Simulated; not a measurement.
# Si6Fe10, r2SCAN: a self-consistent calculation at fixed positions

Program: an electronic-structure code (development build), plane waves with its own PAW datasets. The cell is a known structure type with other elements put in, at an estimated volume. It was generated, and needn't be a real material.

## Input

Lengths are in Å, energies in eV and positions fractional. Keys for the starting density, mixing and convergence are left out.

```yaml
crystal:
  lattice:
    - [0.0, 0.0, 4.58092226]
    - [4.49678268, -4.49678268, 2.29046064]
    - [4.49678268, 4.49678268, -2.29046064]
  atoms:
    - { symbol: Si, position: [0.25, 0.0, 0.0] }
    - { symbol: Si, position: [0.75, 0.0, 0.0] }
    - { symbol: Fe, position: [0.75, 0.5, 0.5] }
    - { symbol: Fe, position: [0.25, 0.5, 0.5] }
    - { symbol: Si, position: [0.67, 0.5, 0.84] }
    - { symbol: Si, position: [0.17, 0.16, 0.5] }
    - { symbol: Si, position: [0.33, 0.5, 0.16] }
    - { symbol: Si, position: [0.83, 0.84, 0.5] }
    - { symbol: Fe, position: [0.223, 0.851, 0.297] }
    - { symbol: Fe, position: [0.074, 0.703, 0.851] }
    - { symbol: Fe, position: [0.777, 0.149, 0.703] }
    - { symbol: Fe, position: [0.926, 0.297, 0.149] }
    - { symbol: Fe, position: [0.277, 0.297, 0.851] }
    - { symbol: Fe, position: [0.426, 0.851, 0.703] }
    - { symbol: Fe, position: [0.723, 0.703, 0.149] }
    - { symbol: Fe, position: [0.574, 0.149, 0.297] }
kpoints:
  mp_grid: { grid: [5, 3, 3], shift: [0.5, 0.0, 0.0] }
magnetization:
  spin_polarized: false
scf:
  occupations: { method: gaussian, width: 0.0116 }
  lower_state_search: "off"
hamiltonian:
  pseudopotentials: { kind: paw }
  xc: r2scan
basis:
  ecutwfc: 500
```

## Result

- Free energy: -48691.0705 eV per cell, -3043.1919 eV per atom (its zero depends on the PAW datasets)
- Energy extrapolated to zero smearing: -48691.0696 eV per cell
- Valence electrons: 184
- k-points at the start of the run: 16
- Spin: not polarised

Electrons near each atom are the smooth valence density's integral over a sphere (radii in Å: Si 1.40, Fe 1.40). The spheres may overlap, only waves up to 11 Å⁻¹ are summed, and the values aren't ionic charges.

| Atom | Electrons |
|---|---|
| Si 1 | 4.27 |
| Si 2 | 4.27 |
| Fe 3 | 16.14 |
| Fe 4 | 16.14 |
| Si 5 | 3.83 |
| Si 6 | 3.83 |
| Si 7 | 3.83 |
| Si 8 | 3.83 |
| Fe 9 | 16.11 |
| Fe 10 | 16.11 |
| Fe 11 | 16.11 |
| Fe 12 | 16.11 |
| Fe 13 | 16.11 |
| Fe 14 | 16.11 |
| Fe 15 | 16.11 |
| Fe 16 | 16.11 |

Long-wave Fourier components of the smooth valence density, as its integral over the cell times exp(-iG·r), in electrons:

| h k l | d, Å | Re | Im |
|---|---|---|---|
| 0 0 1 | 6.359 | -8.43 | 0.00 |
| 0 1 0 | 6.359 | -8.43 | 0.00 |
| 0 1 1 | 4.497 | 8.13 | 0.00 |
| 0 1 -1 | 4.497 | 8.13 | 0.00 |
| 0 0 2 | 3.180 | -25.8 | 0.00 |
| 0 2 0 | 3.180 | -25.8 | 0.00 |
| 1 0 1 | 3.022 | 26.4 | 0.00 |
| 1 0 -2 | 3.022 | -26.4 | 0.00 |
| 1 1 1 | 3.022 | -26.4 | 0.00 |
| 1 1 -2 | 3.022 | 26.4 | 0.00 |
| 1 2 0 | 3.022 | 26.4 | 0.00 |
| 1 2 -1 | 3.022 | -26.4 | 0.00 |
| 1 -1 0 | 3.022 | -26.4 | 0.00 |
| 1 -1 -1 | 3.022 | 26.4 | 0.00 |

This state isn't known to be the ground state.
